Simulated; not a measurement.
# GeSn, PBE: a self-consistent calculation at fixed positions

Program: an electronic-structure code (development build), plane waves with its own PAW datasets. The cell is a known structure type with other elements put in, at an estimated volume. It was generated, and needn't be a real material.

## Input

Lengths are in Å, energies in eV and positions fractional. Keys for the starting density, mixing and convergence are left out.

```yaml
crystal:
  lattice:
    - [4.027375, 2.325206, 3.41303]
    - [-4.027375, 2.325206, 3.41303]
    - [0.0, -4.650412, 3.41303]
  atoms:
    - { symbol: Ge, position: [0.2383, 0.2383, 0.2383] }
    - { symbol: Sn, position: [0.7617, 0.7617, 0.7617] }
kpoints:
  mp_grid: { grid: [3, 3, 3], shift: [0.5, 0.5, 0.5] }
magnetization:
  spin_polarized: false
scf:
  occupations: { method: fermi_dirac }
  lower_state_search: "off"
hamiltonian:
  pseudopotentials: { kind: paw }
  xc: pbe
basis:
  ecutwfc: 420
```

## Result

- Free energy: -10313.4930 eV per cell, -5156.7465 eV per atom (its zero depends on the PAW datasets)
- Energy extrapolated to zero smearing: -10313.4198 eV per cell
- Valence electrons: 28
- k-points at the start of the run: 6
- Spin: not polarised

Electrons near each atom are the smooth valence density's integral over a sphere (radii in Å: Ge 1.40, Sn 1.40). The spheres may overlap, only waves up to 11 Å⁻¹ are summed, and the values aren't ionic charges.

| Atom | Electrons |
|---|---|
| Ge 1 | 12.22 |
| Sn 2 | 11.87 |

Long-wave Fourier components of the smooth valence density, as its integral over the cell times exp(-iG·r), in electrons:

| h k l | d, Å | Re | Im |
|---|---|---|---|
| 0 0 1 | 5.765 | 1.77 | -0.67 |
| 0 1 0 | 5.765 | 1.77 | -0.67 |
| 1 0 0 | 5.765 | 1.77 | -0.67 |
| 0 1 1 | 4.127 | -20.8 | -0.15 |
| 1 0 1 | 4.127 | -20.8 | -0.15 |
| 1 1 0 | 4.127 | -20.8 | -0.15 |
| 0 1 -1 | 4.027 | 20.7 | 0.00 |
| 1 0 -1 | 4.027 | 20.7 | 0.00 |
| 1 -1 0 | 4.027 | 20.7 | 0.00 |
| 1 1 1 | 3.413 | -4.15 | 1.23 |
| 1 1 -1 | 3.301 | 1.36 | -1.30 |
| 1 -1 1 | 3.301 | 1.36 | -1.30 |
| 1 -1 -1 | 3.301 | 1.36 | 1.30 |
| 0 0 2 | 2.882 | -17.0 | -0.22 |

This state isn't known to be the ground state.
